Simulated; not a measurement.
# La3Br3Ga, r2SCAN: a self-consistent calculation at fixed positions

Program: an electronic-structure code (development build), plane waves with its own PAW datasets. The cell is a slab in vacuum. It was generated, and needn't be a real material.

## Input

Lengths are in Å, energies in eV and positions fractional. Keys for the starting density, mixing and convergence are left out.

```yaml
crystal:
  lattice:
    - [6.155539, 0.0, 0.0]
    - [0.0351, 5.955837, 0.0]
    - [0.0, 0.0, 20.07568708]
  atoms:
    - { symbol: La, position: [0.496658, 0.498115, 0.42401724] }
    - { symbol: La, position: [0.010632, 0.521323, 0.5723401] }
    - { symbol: La, position: [0.496766, 0.01788, 0.57660229] }
    - { symbol: Br, position: [0.496306, 0.001449, 0.4243297] }
    - { symbol: Br, position: [0.002083, 0.492611, 0.42339771] }
    - { symbol: Br, position: [0.000748, 0.006595, 0.57089363] }
    - { symbol: Ga, position: [0.49492, 0.513673, 0.5760483] }
kpoints:
  mp_grid: { grid: [3, 3, 1], shift: [0.0, 0.5, 0.0] }
magnetization:
  spin_polarized: false
scf:
  occupations: { method: fermi_dirac }
  lower_state_search: "off"
hamiltonian:
  pseudopotentials: { kind: paw }
  xc: r2scan
efield:
  axis: 3
  dipole_correction: true
basis:
  ecutwfc: 500
```

## Result

- Free energy: -30971.8186 eV per cell, -4424.5455 eV per atom (its zero depends on the PAW datasets)
- Energy extrapolated to zero smearing: -30971.7492 eV per cell
- Valence electrons: 67
- k-points at the start of the run: 5
- Spin: not polarised

Electrons near each atom are the smooth valence density's integral over a sphere (radii in Å: La 1.40, Br 1.40, Ga 1.40). The spheres may overlap, only waves up to 11 Å⁻¹ are summed, and the values aren't ionic charges.

| Atom | Electrons |
|---|---|
| La 1 | 8.18 |
| La 2 | 8.20 |
| La 3 | 8.18 |
| Br 4 | 6.17 |
| Br 5 | 6.15 |
| Br 6 | 6.21 |
| Ga 7 | 12.10 |

Long-wave Fourier components of the smooth valence density, as its integral over the cell times exp(-iG·r), in electrons:

| h k l | d, Å | Re | Im |
|---|---|---|---|
| 0 0 1 | 20.076 | -58.5 | 7.31 |
| 0 0 2 | 10.038 | 36.4 | -12.5 |
| 0 0 3 | 6.692 | -8.97 | 14.5 |
| 1 0 0 | 6.155 | -14.6 | -1.53 |
| 0 1 0 | 5.956 | -14.4 | 0.57 |
| 1 0 1 | 5.885 | 12.9 | 1.52 |
| 1 0 -1 | 5.885 | 12.3 | 1.16 |
| 0 1 1 | 5.710 | 12.0 | 0.04 |
| 0 1 -1 | 5.710 | 13.2 | -1.06 |
| 1 0 2 | 5.247 | -8.06 | -1.06 |
| 1 0 -2 | 5.247 | -6.93 | -0.61 |
| 0 1 2 | 5.122 | -6.85 | -0.33 |
| 0 1 -2 | 5.122 | -8.97 | 1.02 |
| 0 0 4 | 5.019 | -14.8 | -13.3 |

This state isn't known to be the ground state.
